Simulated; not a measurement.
# Sm3Pd3Hg3, a composed functional +U: a self-consistent calculation at fixed positions

Program: an electronic-structure code (development build), plane waves with its own PAW datasets. The cell matches entry 1527555 of the Crystallography Open Database, at 1.028 times its volume per atom.

## Input

Lengths are in Å, energies in eV and positions fractional. Keys for the starting density, mixing and convergence are left out.

```yaml
crystal:
  lattice:
    - [3.872664, 6.707649, 0.0]
    - [-3.872664, 6.707649, 0.0]
    - [0.0, 0.0, 3.87216]
  atoms:
    - { symbol: Sm, position: [0.6, 0.4, 0.5], spin: 5.0 }
    - { symbol: Sm, position: [0.4, 0.0, 0.5], spin: 5.0 }
    - { symbol: Sm, position: [0.0, 0.6, 0.5], spin: 5.0 }
    - { symbol: Pd, position: [0.0, 0.0, 0.5], spin: 1.0 }
    - { symbol: Pd, position: [0.3333, 0.3334, 0.0], spin: 1.0 }
    - { symbol: Pd, position: [0.6667, 0.6666, 0.0], spin: 1.0 }
    - { symbol: Hg, position: [0.26, 0.74, 0.0] }
    - { symbol: Hg, position: [0.74, 0.0, 0.0] }
    - { symbol: Hg, position: [0.0, 0.26, 0.0] }
kpoints:
  mp_grid: { grid: [3, 3, 5], shift: [0.0, 0.0, 0.5] }
magnetization:
  spin_polarized: true
scf:
  occupations: { method: fermi_dirac }
hamiltonian:
  pseudopotentials: { kind: paw }
  xc: { exchange: { b88: 0.11, slater: 0.89 }, correlation: lda }
  hubbard:
    sites: [{ species: Sm, l: f, u_eff: 6.09 }]
    projectors: all-electron-ortho-atomic
basis:
  ecutwfc: 420
```

## Result

- Free energy: -85553.8701 eV per cell, -9505.9856 eV per atom (its zero depends on the PAW datasets)
- Energy extrapolated to zero smearing: -85553.8184 eV per cell
- Valence electrons: 162
- k-points at the start of the run: 23 (the crystal's symmetry wasn't imposed)
- Spin: collinear
- Total spin moment of the cell: about 18.2 μB

Electrons near each atom are the smooth valence density's integral over a sphere (radii in Å: Sm 1.40, Pd 1.40, Hg 1.40). The spheres may overlap, only waves up to 11 Å⁻¹ are summed, and the values aren't ionic charges. The spin moments are the program's own, from other spheres that don't overlap.

| Atom | Electrons | Spin moment, μB |
|---|---|---|
| Sm 1 | 13.87 | 5.83 |
| Sm 2 | 13.87 | 5.83 |
| Sm 3 | 13.87 | 5.83 |
| Pd 4 | 17.36 | -0.02 |
| Pd 5 | 17.33 | -0.03 |
| Pd 6 | 17.33 | -0.03 |
| Hg 7 | 18.69 | 0.00 |
| Hg 8 | 18.69 | 0.00 |
| Hg 9 | 18.69 | 0.00 |

Long-wave Fourier components of the smooth valence density, as its integral over the cell times exp(-iG·r), in electrons:

| h k l | d, Å | Re | Im |
|---|---|---|---|
| 0 1 0 | 6.708 | 7.20 | 0.00 |
| 1 0 0 | 6.708 | 7.21 | 0.00 |
| 1 1 0 | 6.708 | 7.21 | 0.00 |
| 1 -1 0 | 3.873 | 10.6 | 8.62 |
| 1 2 0 | 3.873 | 10.6 | 8.62 |
| 2 1 0 | 3.873 | 10.6 | -8.62 |
| 0 0 1 | 3.872 | 26.0 | 0.00 |
| 0 2 0 | 3.354 | 2.40 | 0.00 |
| 2 0 0 | 3.354 | 2.37 | 0.00 |
| 2 2 0 | 3.354 | 2.37 | 0.00 |
| 0 1 1 | 3.353 | -7.46 | 0.00 |
| 0 1 -1 | 3.353 | -7.46 | 0.00 |
| 1 0 1 | 3.353 | -7.44 | 0.00 |
| 1 0 -1 | 3.353 | -7.45 | 0.00 |

This state isn't known to be the ground state. An open f shell has many self-consistent states, and a run often ends in a higher one.
